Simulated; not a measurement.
# Zn4Si2O8, PBE: a self-consistent calculation at fixed positions

Program: an electronic-structure code (development build), plane waves with its own PAW datasets. The cell matches entry 9007526 of the Crystallography Open Database, at 1.029 times its volume per atom.

## Input

Lengths are in Å, energies in eV and positions fractional. Keys for the starting density, mixing and convergence are left out.

```yaml
crystal:
  lattice:
    - [-3.536496, 3.536496, 3.262334]
    - [3.536496, -3.536496, 3.262334]
    - [3.536496, 3.536496, -3.262334]
  atoms:
    - { symbol: Zn, position: [0.375, 0.282, 0.407] }
    - { symbol: Zn, position: [0.718, 0.125, 0.093] }
    - { symbol: Zn, position: [0.875, 0.968, 0.593] }
    - { symbol: Zn, position: [0.032, 0.625, 0.907] }
    - { symbol: Si, position: [0.5, 0.5, 0.0] }
    - { symbol: Si, position: [0.25, 0.75, 0.5] }
    - { symbol: O, position: [0.6266, 0.4455, 0.7969] }
    - { symbol: O, position: [0.5545, 0.3514, 0.1811] }
    - { symbol: O, position: [0.6486, 0.8297, 0.2031] }
    - { symbol: O, position: [0.1703, 0.3734, 0.8189] }
    - { symbol: O, position: [0.1234, 0.4203, 0.3189] }
    - { symbol: O, position: [0.1955, 0.8766, 0.2969] }
    - { symbol: O, position: [0.1014, 0.8045, 0.6811] }
    - { symbol: O, position: [0.5797, 0.8986, 0.7031] }
kpoints:
  mp_grid: { grid: [4, 4, 4], shift: [0.0, 0.0, 0.0] }
magnetization:
  spin_polarized: false
scf:
  occupations: { method: fermi_dirac }
  lower_state_search: "off"
hamiltonian:
  pseudopotentials: { kind: paw }
  xc: pbe
basis:
  ecutwfc: 420
```

## Result

- Free energy: -19095.4829 eV per cell, -1363.9631 eV per atom (its zero depends on the PAW datasets)
- Energy extrapolated to zero smearing: -19095.4829 eV per cell
- Valence electrons: 104
- k-points at the start of the run: 13
- Spin: not polarised

Electrons near each atom are the smooth valence density's integral over a sphere (radii in Å: Zn 1.40, Si 1.40, O 0.95). The spheres may overlap, only waves up to 11 Å⁻¹ are summed, and the values aren't ionic charges.

| Atom | Electrons |
|---|---|
| Zn 1 | 11.58 |
| Zn 2 | 11.58 |
| Zn 3 | 11.58 |
| Zn 4 | 11.58 |
| Si 5 | 7.25 |
| Si 6 | 7.25 |
| O 7 | 5.85 |
| O 8 | 5.85 |
| O 9 | 5.85 |
| O 10 | 5.85 |
| O 11 | 5.85 |
| O 12 | 5.85 |
| O 13 | 5.85 |
| O 14 | 5.85 |

Long-wave Fourier components of the smooth valence density, as its integral over the cell times exp(-iG·r), in electrons:

| h k l | d, Å | Re | Im |
|---|---|---|---|
| 0 1 0 | 4.796 | 1.38 | -1.38 |
| 0 1 -1 | 4.796 | 1.38 | 1.38 |
| 1 0 0 | 4.796 | 1.38 | 1.38 |
| 1 0 -1 | 4.796 | 1.38 | -1.38 |
| 1 -1 1 | 3.537 | -17.6 | 0.00 |
| 1 -1 -1 | 3.537 | -17.6 | 0.00 |
| 0 1 1 | 2.846 | -22.1 | -2.37 |
| 0 1 -2 | 2.846 | -2.37 | 22.1 |
| 1 0 1 | 2.846 | -2.37 | 22.1 |
| 1 0 -2 | 2.846 | -22.1 | -2.37 |
| 1 -2 0 | 2.846 | -2.37 | 22.1 |
| 1 -2 1 | 2.846 | -22.1 | -2.37 |
| 2 -1 0 | 2.846 | -22.1 | 2.37 |
| 2 -1 -1 | 2.846 | -2.37 | -22.1 |

This state isn't known to be the ground state.
